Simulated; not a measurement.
# YBi, PBE: a self-consistent calculation at fixed positions

Program: an electronic-structure code (development build), plane waves with its own PAW datasets. The cell is a known structure type with other elements put in, then strained and with its atoms displaced. It was generated, and needn't be a real material.

## Input

Lengths are in Å, energies in eV and positions fractional. Keys for the starting density, mixing and convergence are left out.

```yaml
crystal:
  lattice:
    - [0.033825, 3.160837, 3.138568]
    - [3.138876, 0.049656, 3.122738]
    - [3.194471, 3.200602, -0.005939]
  atoms:
    - { symbol: "Y", position: [0.003206, 0.996108, 0.00343] }
    - { symbol: Bi, position: [0.48904, 0.502693, 0.521408] }
kpoints:
  mp_grid: { grid: [5, 5, 5], shift: [0.5, 0.0, 0.5] }
magnetization:
  spin_polarized: false
scf:
  occupations: { method: fermi_dirac, width: 0.1483 }
  lower_state_search: "off"
hamiltonian:
  pseudopotentials: { kind: paw }
  xc: pbe
basis:
  ecutwfc: 420
```

## Result

- Free energy: -16247.0622 eV per cell, -8123.5311 eV per atom (its zero depends on the PAW datasets)
- Energy extrapolated to zero smearing: -16247.0514 eV per cell
- Valence electrons: 26
- k-points at the start of the run: 63
- Spin: not polarised

Electrons near each atom are the smooth valence density's integral over a sphere (radii in Å: Y 1.40, Bi 1.40). The spheres may overlap, only waves up to 11 Å⁻¹ are summed, and the values aren't ionic charges.

| Atom | Electrons |
|---|---|
| Y 1 | 8.82 |
| Bi 2 | 13.08 |

Long-wave Fourier components of the smooth valence density, as the integral over the cell of the density times exp(-iG·r), in electrons:

| h k l | d, Å | Re | Im |
|---|---|---|---|
| 0 0 1 | 3.672 | -3.18 | 1.16 |
| 1 1 1 | 3.662 | -3.23 | 0.69 |
| 1 0 0 | 3.611 | -3.20 | -0.79 |
| 0 1 0 | 3.587 | -3.20 | 0.31 |
| 1 0 1 | 3.155 | 13.8 | -0.78 |
| 0 1 1 | 3.149 | 13.7 | -1.24 |
| 1 1 0 | 3.134 | 13.7 | 0.45 |
| 1 1 2 | 2.261 | 8.79 | -1.29 |
| 1 0 -1 | 2.229 | 8.60 | 1.06 |
| 2 1 1 | 2.227 | 8.70 | -0.20 |
| 0 1 -1 | 2.220 | 8.61 | 0.77 |
| 1 2 1 | 2.213 | 8.58 | -0.49 |
| 1 -1 0 | 2.198 | 8.50 | 0.28 |
| 2 1 2 | 1.916 | -1.25 | 0.43 |

This state isn't known to be the ground state.
